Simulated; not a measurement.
# Cd, PBE: a self-consistent calculation at fixed positions

Program: an electronic-structure code (development build), plane waves with its own PAW datasets. The cell is a known structure type with other elements put in, then strained and with its atoms displaced. It was generated, and needn't be a real material.

## Input

Lengths are in Å, energies in eV and positions fractional. Keys for the starting density, mixing and convergence are left out.

```yaml
crystal:
  lattice:
    - [0.018466, 2.295575, 2.334737]
    - [2.419957, 0.030517, 2.322686]
    - [2.482219, 2.345786, -0.031745]
  atoms:
    - { symbol: Cd, position: [0.927402, 0.064017, 0.954957] }
kpoints:
  mp_grid: { grid: [7, 7, 6], shift: [0.5, 0.5, 0.0] }
magnetization:
  spin_polarized: false
scf:
  occupations: { method: fermi_dirac }
  lower_state_search: "off"
hamiltonian:
  pseudopotentials: { kind: paw }
  xc: pbe
basis:
  ecutwfc: 420
```

## Result

- Free energy: -8254.3886 eV per cell, -8254.3886 eV per atom (its zero depends on the PAW datasets)
- Energy extrapolated to zero smearing: -8254.3814 eV per cell
- Valence electrons: 20
- k-points at the start of the run: 148
- Spin: not polarised

Electrons near each atom are the smooth valence density's integral over a sphere (radii in Å: Cd 1.40). The spheres may overlap, only waves up to 11 Å⁻¹ are summed, and the values aren't ionic charges.

| Atom | Electrons |
|---|---|
| Cd 1 | 18.61 |

Long-wave Fourier components of the smooth valence density, as its integral over the cell times exp(-iG·r), in electrons:

| h k l | d, Å | Re | Im |
|---|---|---|---|
| 0 0 1 | 2.782 | 12.2 | 3.56 |
| 1 1 1 | 2.733 | 11.9 | 4.15 |
| 1 0 0 | 2.704 | 11.2 | 5.48 |
| 0 1 0 | 2.688 | 11.4 | -4.85 |
| 0 1 1 | 2.441 | 11.3 | -1.36 |
| 1 1 0 | 2.344 | 11.0 | 0.59 |
| 1 0 1 | 2.304 | 7.99 | 7.29 |
| 1 0 -1 | 1.706 | 7.30 | 1.28 |
| 1 1 2 | 1.705 | 6.02 | 4.30 |
| 1 2 1 | 1.675 | 7.18 | -0.47 |
| 0 1 -1 | 1.650 | 5.43 | -4.44 |
| 1 -1 0 | 1.648 | 4.58 | 5.30 |
| 2 1 1 | 1.637 | 4.86 | 4.93 |
| 0 1 2 | 1.481 | 5.64 | 0.93 |

This state isn't known to be the ground state.
